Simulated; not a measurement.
# Na4Hg4, PBEsol: a self-consistent calculation at fixed positions

Program: an electronic-structure code (development build), plane waves with its own PAW datasets. The cell is a slab in vacuum. It was generated, and needn't be a real material.

## Input

Lengths are in Å, energies in eV and positions fractional. Keys for the starting density, mixing and convergence are left out.

```yaml
crystal:
  lattice:
    - [4.93166, 0.0, 0.0]
    - [2.484756, 4.320429, 0.0]
    - [0.0, 0.0, 24.39762792]
  atoms:
    - { symbol: Na, position: [0.218416, 0.253365, 0.39315542] }
    - { symbol: Na, position: [0.549512, 0.513769, 0.56775235] }
    - { symbol: Na, position: [0.987166, 0.806938, 0.34839453] }
    - { symbol: Na, position: [0.18777, 0.177571, 0.51632028] }
    - { symbol: Hg, position: [0.580373, 0.527249, 0.43448928] }
    - { symbol: Hg, position: [0.838552, 0.917139, 0.60170051] }
    - { symbol: Hg, position: [0.926085, 0.922447, 0.47993278] }
    - { symbol: Hg, position: [0.219214, 0.312976, 0.65160548] }
kpoints:
  mp_grid: { grid: [4, 4, 1], shift: [0.0, 0.0, 0.0] }
magnetization:
  spin_polarized: false
scf:
  occupations: { method: fermi_dirac }
  lower_state_search: "off"
hamiltonian:
  pseudopotentials: { kind: paw }
  xc: pbesol
efield:
  axis: 3
  dipole_correction: true
  amplitude: -0.295
basis:
  ecutwfc: 420
```

## Result

- Free energy: -60575.1151 eV per cell, -7571.8894 eV per atom (its zero depends on the PAW datasets)
- Energy extrapolated to zero smearing: -60575.0588 eV per cell
- Valence electrons: 116
- k-points at the start of the run: 10
- Spin: not polarised

Electrons near each atom are the smooth valence density's integral over a sphere (radii in Å: Na 1.40, Hg 1.40). The spheres may overlap, only waves up to 11 Å⁻¹ are summed, and the values aren't ionic charges.

| Atom | Electrons |
|---|---|
| Na 1 | 8.35 |
| Na 2 | 8.37 |
| Na 3 | 8.23 |
| Na 4 | 8.50 |
| Hg 5 | 18.60 |
| Hg 6 | 18.60 |
| Hg 7 | 18.65 |
| Hg 8 | 18.52 |

Long-wave Fourier components of the smooth valence density, as its integral over the cell times exp(-iG·r), in electrons:

| h k l | d, Å | Re | Im |
|---|---|---|---|
| 0 0 1 | 24.398 | -94.5 | 9.43 |
| 0 0 2 | 12.199 | 44.7 | -9.39 |
| 0 0 3 | 8.133 | 1.96 | -1.24 |
| 0 0 4 | 6.099 | -21.8 | 14.8 |
| 0 0 5 | 4.880 | 14.7 | -22.0 |
| 0 1 0 | 4.320 | 4.23 | -3.18 |
| 1 1 0 | 4.291 | 3.30 | 19.0 |
| 1 0 0 | 4.275 | 16.1 | 1.28 |
| 0 1 1 | 4.254 | 5.66 | 3.18 |
| 0 1 -1 | 4.254 | -15.4 | -2.63 |
| 1 1 1 | 4.226 | -16.0 | -25.7 |
| 1 1 -1 | 4.226 | -1.17 | -0.01 |
| 1 0 1 | 4.211 | -7.27 | -3.96 |
| 1 0 -1 | 4.211 | -15.6 | -7.00 |

This state isn't known to be the ground state.
